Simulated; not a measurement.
# Zn4P3Ca2, PBE: a self-consistent calculation at fixed positions

Program: an electronic-structure code (development build), plane waves with its own PAW datasets. The cell is a crystal's, with a point defect. It was generated, and needn't be a real material.

## Input

Lengths are in Å, energies in eV and positions fractional. Keys for the starting density, mixing and convergence are left out.

```yaml
crystal:
  lattice:
    - [6.098127, 3.79454, 0.034217]
    - [-1.882827, 3.534936, -0.021181]
    - [0.046892, -0.014332, 7.174991]
  atoms:
    - { symbol: Zn, position: [0.147712, 0.518946, 0.63851] }
    - { symbol: Zn, position: [0.679672, 0.01029, 0.63356] }
    - { symbol: Zn, position: [0.329371, 0.98137, 0.372483] }
    - { symbol: Zn, position: [0.837313, 0.502946, 0.378114] }
    - { symbol: P, position: [0.18882, 0.486431, 0.242634] }
    - { symbol: P, position: [0.667536, 0.017695, 0.263262] }
    - { symbol: P, position: [0.831864, 0.485837, 0.721957] }
    - { symbol: Ca, position: [0.005344, 0.024511, 0.996332] }
    - { symbol: Ca, position: [0.504135, 0.518076, 0.004385] }
kpoints:
  mp_grid: { grid: [3, 5, 3], shift: [0.5, 0.0, 0.5] }
magnetization:
  spin_polarized: false
scf:
  occupations: { method: fermi_dirac }
  lower_state_search: "off"
hamiltonian:
  pseudopotentials: { kind: paw }
  xc: pbe
basis:
  ecutwfc: 420
```

## Result

- Free energy: -19180.7535 eV per cell, -2131.1948 eV per atom (its zero depends on the PAW datasets)
- Energy extrapolated to zero smearing: -19180.7258 eV per cell
- Valence electrons: 83
- k-points at the start of the run: 23
- Spin: not polarised

Electrons near each atom are the smooth valence density's integral over a sphere (radii in Å: Zn 1.40, P 1.39, Ca 1.40). The spheres may overlap, only waves up to 11 Å⁻¹ are summed, and the values aren't ionic charges.

| Atom | Electrons |
|---|---|
| Zn 1 | 11.09 |
| Zn 2 | 11.25 |
| Zn 3 | 11.18 |
| Zn 4 | 11.23 |
| P 5 | 4.53 |
| P 6 | 4.54 |
| P 7 | 4.67 |
| Ca 8 | 8.38 |
| Ca 9 | 8.40 |

Long-wave Fourier components of the smooth valence density, as its integral over the cell times exp(-iG·r), in electrons:

| h k l | d, Å | Re | Im |
|---|---|---|---|
| 0 0 1 | 7.174 | -13.9 | -3.24 |
| 1 0 0 | 7.166 | 3.94 | 4.19 |
| 1 0 1 | 5.096 | -5.78 | 1.90 |
| 1 0 -1 | 5.045 | 2.70 | -5.70 |
| 0 1 0 | 3.996 | -3.02 | 0.70 |
| 1 1 0 | 3.594 | -6.91 | 0.48 |
| 0 0 2 | 3.587 | 2.69 | -0.77 |
| 2 0 0 | 3.583 | -9.29 | -2.56 |
| 0 1 -1 | 3.507 | -0.24 | 1.02 |
| 0 1 1 | 3.475 | 0.30 | -3.72 |
| 1 -1 0 | 3.394 | -11.3 | 2.74 |
| 1 0 2 | 3.221 | 0.40 | -1.65 |
| 1 1 -1 | 3.220 | 39.4 | -1.68 |
| 2 0 1 | 3.218 | 40.4 | -0.23 |

This state isn't known to be the ground state.
